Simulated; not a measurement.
# CuF3Mn, LDA: a self-consistent calculation at fixed positions

Program: an electronic-structure code (development build), plane waves with its own PAW datasets. The cell is a known structure type with other elements put in, at an estimated volume. It was generated, and needn't be a real material.

## Input

Lengths are in Å, energies in eV and positions fractional. Keys for the starting density, mixing and convergence are left out.

```yaml
crystal:
  lattice:
    - [3.66706398, 0.0, 0.0]
    - [0.0, 3.66706398, 0.0]
    - [0.0, 0.0, 3.66706398]
  atoms:
    - { symbol: Cu, position: [0.0, 0.0, 0.0], spin: 1, spin_axis: [1.0, 0.0, 0.0] }
    - { symbol: F, position: [0.0, 0.5, 0.5] }
    - { symbol: F, position: [0.5, 0.0, 0.5] }
    - { symbol: F, position: [0.5, 0.5, 0.0] }
    - { symbol: Mn, position: [0.5, 0.5, 0.5], spin: 4.5, spin_axis: [1.0, 0.0, 0.0] }
kpoints:
  mp_grid: { grid: [5, 5, 5], shift: [0.0, 0.0, 0.0] }
magnetization:
  noncollinear: true
  spin_orbit: false
scf:
  occupations: { method: fermi_dirac, width: 0.1042 }
hamiltonian:
  pseudopotentials: { kind: paw }
  xc: lda
basis:
  ecutwfc: 420
```

## Result

The moments were held by a constraint that the input above leaves out: spin_locking {"lock_directions": true}.

- Free energy: -12775.5004 eV per cell, -2555.1001 eV per atom (its zero depends on the PAW datasets)
- Energy extrapolated to zero smearing: -12775.4626 eV per cell
- Valence electrons: 55
- k-points at the start of the run: 10
- Spin: spinor wavefunctions
- Total spin moment of the cell: about (3.8, 0.0, 0.0) μB

Electrons near each atom are the smooth valence density's integral over a sphere (radii in Å: Cu 1.40, F 0.96, Mn 1.40). The spheres may overlap, only waves up to 11 Å⁻¹ are summed, and the values aren't ionic charges. The spin moments are the program's own, under a smooth weight round each atom that overlaps its neighbours', so an atom can show some of a neighbour's spin and they needn't add up to the total.

| Atom | Electrons | Spin moment (x, y, z), μB |
|---|---|---|
| Cu 1 | 18.12 | 0.03, 0.00, 0.00 |
| F 2 | 6.80 | 0.57, 0.00, 0.00 |
| F 3 | 6.80 | 0.57, 0.00, 0.00 |
| F 4 | 6.80 | 0.57, 0.00, 0.00 |
| Mn 5 | 16.46 | 3.23, 0.00, 0.00 |

Long-wave Fourier components of the smooth valence density, as its integral over the cell times exp(-iG·r), in electrons:

| h k l | d, Å | Re | Im |
|---|---|---|---|
| 0 0 1 | 3.667 | -1.57 | 0.00 |
| 0 1 0 | 3.667 | -1.57 | 0.00 |
| 1 0 0 | 3.667 | -1.57 | 0.00 |
| 0 1 1 | 2.593 | 18.1 | 0.00 |
| 0 1 -1 | 2.593 | 18.1 | 0.00 |
| 1 0 1 | 2.593 | 18.1 | 0.00 |
| 1 0 -1 | 2.593 | 18.1 | 0.00 |
| 1 1 0 | 2.593 | 18.1 | 0.00 |
| 1 -1 0 | 2.593 | 18.1 | 0.00 |
| 1 1 1 | 2.117 | 16.6 | 0.00 |
| 1 1 -1 | 2.117 | 16.6 | 0.00 |
| 1 -1 1 | 2.117 | 16.6 | 0.00 |
| 1 -1 -1 | 2.117 | 16.6 | 0.00 |
| 0 0 2 | 1.833 | 28.4 | 0.00 |
